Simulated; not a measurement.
# Se2HgS4, r2SCAN0: a self-consistent calculation at fixed positions

Program: an electronic-structure code (development build), plane waves with its own PAW datasets. The cell is a known structure type with other elements put in, then strained and with its atoms displaced. It was generated, and needn't be a real material.

## Input

Lengths are in Å, energies in eV and positions fractional. Keys for the starting density, mixing and convergence are left out.

```yaml
crystal:
  lattice:
    - [-0.019025, 5.641623, -0.007065]
    - [5.718524, -0.019025, 0.021724]
    - [2.829312, 2.817945, -5.359536]
  atoms:
    - { symbol: Se, position: [0.781712, 0.292358, 0.481474] }
    - { symbol: Hg, position: [0.94472, 0.979023, 0.019189] }
    - { symbol: S, position: [0.48789, 0.441546, 0.702265] }
    - { symbol: S, position: [0.598366, 0.121942, 0.273023] }
    - { symbol: S, position: [0.83407, 0.869021, 0.745468] }
    - { symbol: S, position: [0.142757, 0.559624, 0.24461] }
    - { symbol: Se, position: [0.499575, 0.505004, 0.059188] }
kpoints:
  mp_grid: { grid: [2, 2, 2], shift: [0, 0, 0] }
magnetization:
  spin_polarized: false
scf:
  occupations: { method: cold, width: 0.0966 }
hamiltonian:
  pseudopotentials: { kind: paw }
  xc: r2scan0
basis:
  ecutwfc: 500
```

## Result

The hybrid ran on the mesh above. Its free energy and density were then corrected to a 4×4×4 mesh, by adding the change that an r2SCAN run showed between the two meshes.

- Free energy: -28395.6683 eV per cell, -4056.5240 eV per atom (its zero depends on the PAW datasets)
- Valence electrons: 76
- k-points at the start of the run: 8
- Spin: not polarised

Electrons near each atom are the smooth valence density's integral over a sphere (radii in Å: Se 1.40, Hg 1.40, S 1.32). The spheres may overlap, only waves up to 11 Å⁻¹ are summed, and the values aren't ionic charges.

| Atom | Electrons |
|---|---|
| Se 1 | 15.39 |
| Hg 2 | 18.56 |
| S 3 | 5.31 |
| S 4 | 5.35 |
| S 5 | 5.38 |
| S 6 | 5.91 |
| Se 7 | 15.51 |

Long-wave Fourier components of the smooth valence density, as its integral over the cell times exp(-iG·r), in electrons:

| h k l | d, Å | Re | Im |
|---|---|---|---|
| 0 0 1 | 5.367 | 13.9 | -8.71 |
| 0 1 0 | 5.063 | -2.73 | -10.2 |
| 0 1 1 | 5.031 | 3.53 | 19.7 |
| 1 0 1 | 4.999 | -0.18 | -6.42 |
| 1 0 0 | 4.989 | 1.58 | 21.4 |
| 1 -1 0 | 4.029 | 15.1 | 3.83 |
| 1 1 1 | 4.003 | 14.9 | 7.62 |
| 1 -1 1 | 3.233 | 35.5 | 10.8 |
| 1 1 0 | 3.214 | 33.3 | 10.4 |
| 1 -1 -1 | 3.211 | 32.1 | -2.24 |
| 1 1 2 | 3.203 | 31.8 | -18.0 |
| 0 1 -1 | 3.043 | 8.29 | 9.85 |
| 1 0 2 | 3.025 | 4.83 | 18.5 |
| 0 1 2 | 3.023 | 5.49 | -2.84 |

This state isn't known to be the ground state.
